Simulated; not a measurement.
# Co2YbSn, PBE: a self-consistent calculation at fixed positions

Program: an electronic-structure code (development build), plane waves with its own PAW datasets. The cell is a known structure type with other elements put in, then strained and with its atoms displaced. It was generated, and needn't be a real material.

## Input

Lengths are in Å, energies in eV and positions fractional. Keys for the starting density, mixing and convergence are left out.

```yaml
crystal:
  lattice:
    - [-0.010128, 3.110495, 3.101241]
    - [3.104232, -0.013931, 3.105043]
    - [3.108382, 3.118448, -0.018081]
  atoms:
    - { symbol: Co, position: [0.247957, 0.238939, 0.25361] }
    - { symbol: Co, position: [0.747633, 0.786771, 0.705713] }
    - { symbol: Yb, position: [0.460864, 0.533307, 0.537836] }
    - { symbol: Sn, position: [0.974258, 0.016986, 0.021521] }
kpoints:
  mp_grid: { grid: [5, 5, 5], shift: [0.0, 0.0, 0.0] }
magnetization:
  spin_polarized: false
scf:
  occupations: { method: fermi_dirac, width: 0.0621 }
  lower_state_search: "off"
hamiltonian:
  pseudopotentials: { kind: paw }
  xc: pbe
basis:
  ecutwfc: 420
```

## Result

- Free energy: -30071.2406 eV per cell, -7517.8102 eV per atom (its zero depends on the PAW datasets)
- Energy extrapolated to zero smearing: -30071.1922 eV per cell
- Valence electrons: 72
- k-points at the start of the run: 63
- Spin: not polarised

Electrons near each atom are the smooth valence density's integral over a sphere (radii in Å: Co 1.39, Yb 1.40, Sn 1.40). The spheres may overlap, only waves up to 11 Å⁻¹ are summed, and the values aren't ionic charges.

| Atom | Electrons |
|---|---|
| Co 1 | 16.83 |
| Co 2 | 16.86 |
| Yb 3 | 22.54 |
| Sn 4 | 12.53 |

Long-wave Fourier components of the smooth valence density, as its integral over the cell times exp(-iG·r), in electrons:

| h k l | d, Å | Re | Im |
|---|---|---|---|
| 0 0 1 | 3.608 | -12.4 | 2.49 |
| 0 1 0 | 3.602 | -4.28 | 2.44 |
| 1 0 0 | 3.596 | -8.35 | -2.91 |
| 1 1 1 | 3.581 | -8.36 | 2.87 |
| 1 0 1 | 3.121 | 0.03 | -3.26 |
| 1 1 0 | 3.112 | -0.22 | 2.80 |
| 0 1 1 | 3.111 | -2.41 | -10.5 |
| 0 1 -1 | 2.212 | 38.4 | -3.58 |
| 1 -1 0 | 2.206 | 37.8 | 9.21 |
| 1 0 -1 | 2.205 | 37.5 | 5.43 |
| 1 1 2 | 2.201 | 37.6 | -2.92 |
| 2 1 1 | 2.196 | 39.4 | 2.60 |
| 1 2 1 | 2.195 | 38.1 | -6.65 |
| 1 -1 1 | 1.885 | -11.3 | -2.93 |

This state isn't known to be the ground state.
